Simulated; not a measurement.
# Ba2Co2P2F2, PBE +U with spin-orbit coupling: a self-consistent calculation at fixed positions

Program: an electronic-structure code (development build), plane waves with its own PAW datasets. The cell is a known structure type with other elements put in, at an estimated volume. It was generated, and needn't be a real material.

## Input

Lengths are in Å, energies in eV and positions fractional. Keys for the starting density, mixing and convergence are left out.

```yaml
crystal:
  lattice:
    - [4.081144, 0.0, 0.0]
    - [0.0, 4.081144, 0.0]
    - [0.0, 0.0, 9.280855]
  atoms:
    - { symbol: Ba, position: [0.25, 0.25, 0.33343] }
    - { symbol: Ba, position: [0.75, 0.75, 0.66657] }
    - { symbol: Co, position: [0.25, 0.75, 0.0], spin: 3, spin_axis: [0.0, 0.0, 1.0] }
    - { symbol: Co, position: [0.75, 0.25, 0.0], spin: -3, spin_axis: [0.0, 0.0, 1.0] }
    - { symbol: P, position: [0.75, 0.75, 0.1444] }
    - { symbol: P, position: [0.25, 0.25, 0.8556] }
    - { symbol: F, position: [0.25, 0.75, 0.5] }
    - { symbol: F, position: [0.75, 0.25, 0.5] }
kpoints:
  mp_grid: { grid: [5, 5, 2], shift: [0.0, 0.0, 0.0] }
magnetization:
  noncollinear: true
  spin_orbit: true
scf:
  occupations: { method: fermi_dirac }
hamiltonian:
  pseudopotentials: { kind: paw_fr }
  xc: pbe
  hubbard:
    projectors: all-electron-ortho-atomic
    sites: [{ species: Co, l: d, u: 4.89, j: 0.61 }]
basis:
  ecutwfc: 420
```

## Result

- Free energy: -25294.3724 eV per cell, -3161.7966 eV per atom (its zero depends on the PAW datasets)
- Energy extrapolated to zero smearing: -25294.3208 eV per cell
- Valence electrons: 78
- k-points at the start of the run: 50 (the crystal's symmetry wasn't imposed)
- Spin: spinor wavefunctions
- Total spin moment of the cell: about (0.0, 0.0, 0.0) μB

Electrons near each atom are the smooth valence density's integral over a sphere (radii in Å: Ba 1.40, Co 1.39, P 1.39, F 0.96). The spheres may overlap, only waves up to 11 Å⁻¹ are summed, and the values aren't ionic charges. The spin moments are the program's own, under a smooth weight round each atom that overlaps its neighbours', so an atom can show some of a neighbour's spin and they needn't add up to the total.

| Atom | Electrons | Spin moment (x, y, z), μB |
|---|---|---|
| Ba 1 | 7.44 | 0.00, 0.00, 0.00 |
| Ba 2 | 7.44 | 0.00, 0.00, 0.00 |
| Co 3 | 16.44 | 0.00, 0.00, 1.79 |
| Co 4 | 16.44 | 0.00, 0.00, -1.79 |
| P 5 | 4.55 | 0.00, 0.00, 0.00 |
| P 6 | 4.55 | 0.00, 0.00, 0.00 |
| F 7 | 6.73 | 0.00, 0.00, 0.00 |
| F 8 | 6.73 | 0.00, 0.00, 0.00 |

Eigenvalues of the Hubbard occupation matrices (spin and orbital together):

- Co 3 3d: 0.07 0.08 0.88 0.89 0.94 0.95 0.95 0.97 0.98 0.99
- Co 4 3d: 0.07 0.08 0.88 0.89 0.94 0.95 0.95 0.97 0.98 0.99

Long-wave Fourier components of the smooth valence density, as its integral over the cell times exp(-iG·r), in electrons:

| h k l | d, Å | Re | Im |
|---|---|---|---|
| 0 0 1 | 9.281 | 15.9 | 0.00 |
| 0 0 2 | 4.640 | 34.6 | 0.00 |
| 0 1 1 | 3.736 | -4.18 | 0.00 |
| 0 1 -1 | 3.736 | 4.18 | 0.00 |
| 1 0 1 | 3.736 | -4.18 | 0.00 |
| 1 0 -1 | 3.736 | 4.18 | 0.00 |
| 0 0 3 | 3.094 | 17.9 | 0.00 |
| 0 1 2 | 3.065 | 9.85 | 0.00 |
| 0 1 -2 | 3.065 | -9.85 | 0.00 |
| 1 0 2 | 3.065 | 9.85 | 0.00 |
| 1 0 -2 | 3.065 | -9.85 | 0.00 |
| 1 1 0 | 2.886 | 25.7 | 0.00 |
| 1 -1 0 | 2.886 | -25.8 | 0.00 |
| 1 1 1 | 2.756 | 14.6 | 0.00 |

This state isn't known to be the ground state.
